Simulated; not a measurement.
# Ni3SbSe4, PBE with spin-orbit coupling: a self-consistent calculation at fixed positions

Program: an electronic-structure code (development build), plane waves with its own PAW datasets. The cell is a known structure type with other elements put in, then strained and with its atoms displaced. It was generated, and needn't be a real material.

## Input

Lengths are in Å, energies in eV and positions fractional. Keys for the starting density, mixing and convergence are left out.

```yaml
crystal:
  lattice:
    - [-0.027834, 5.566223, 0.1676]
    - [5.344166, -0.027834, 0.000964]
    - [2.657205, 2.602214, -5.548666]
  atoms:
    - { symbol: Ni, position: [0.514311, 0.498361, 0.999748], spin: 2, spin_axis: [0.3978, 0.38956, -0.83066] }
    - { symbol: Sb, position: [0.009742, 0.975196, 0.005846] }
    - { symbol: Se, position: [0.615395, 0.582424, 0.257769] }
    - { symbol: Se, position: [0.408508, 0.905504, 0.725543] }
    - { symbol: Se, position: [0.164325, 0.110063, 0.267436] }
    - { symbol: Se, position: [0.853872, 0.390625, 0.733201] }
    - { symbol: Ni, position: [0.759416, 0.254812, 0.473707], spin: 2, spin_axis: [0.3978, 0.38956, -0.83066] }
    - { symbol: Ni, position: [0.277502, 0.776342, 0.469245], spin: 2, spin_axis: [0.3978, 0.38956, -0.83066] }
kpoints:
  mp_grid: { grid: [4, 4, 3], shift: [0.0, 0.0, 0.0] }
magnetization:
  noncollinear: true
  spin_orbit: true
scf:
  occupations: { method: fermi_dirac }
hamiltonian:
  pseudopotentials: { kind: paw_fr }
  xc: pbe
basis:
  ecutwfc: 420
```

## Result

- Free energy: -45883.9346 eV per cell, -5735.4918 eV per atom (its zero depends on the PAW datasets)
- Energy extrapolated to zero smearing: -45883.8280 eV per cell
- Valence electrons: 133
- k-points at the start of the run: 48
- Spin: spinor wavefunctions, with every site's spin moment under 0.01 μB

Electrons near each atom are the smooth valence density's integral over a sphere (radii in Å: Ni 1.38, Sb 1.40, Se 1.40). The spheres may overlap, only waves up to 11 Å⁻¹ are summed, and the values aren't ionic charges.

| Atom | Electrons |
|---|---|
| Ni 1 | 17.79 |
| Sb 2 | 13.21 |
| Se 3 | 15.39 |
| Se 4 | 15.20 |
| Se 5 | 15.44 |
| Se 6 | 15.09 |
| Ni 7 | 17.92 |
| Ni 8 | 17.92 |

Long-wave Fourier components of the smooth valence density, as its integral over the cell times exp(-iG·r), in electrons:

| h k l | d, Å | Re | Im |
|---|---|---|---|
| 0 0 1 | 5.625 | -9.35 | -6.42 |
| 1 0 0 | 5.106 | -12.4 | 1.70 |
| 1 0 1 | 4.869 | -8.29 | 1.37 |
| 0 1 0 | 4.829 | -2.81 | -1.50 |
| 0 1 1 | 4.826 | -8.04 | 3.47 |
| 1 -1 0 | 3.872 | -5.59 | -12.6 |
| 1 1 1 | 3.833 | -4.06 | -1.05 |
| 1 -1 -1 | 3.252 | 55.9 | 36.3 |
| 1 1 0 | 3.231 | 48.5 | -50.0 |
| 1 0 -1 | 3.199 | 2.67 | 1.03 |
| 1 -1 1 | 3.130 | 47.5 | -41.5 |
| 1 1 2 | 3.108 | 50.0 | 46.0 |
| 0 1 -1 | 3.071 | -7.47 | 0.83 |
| 0 1 2 | 3.069 | -1.58 | 3.16 |

This state isn't known to be the ground state.
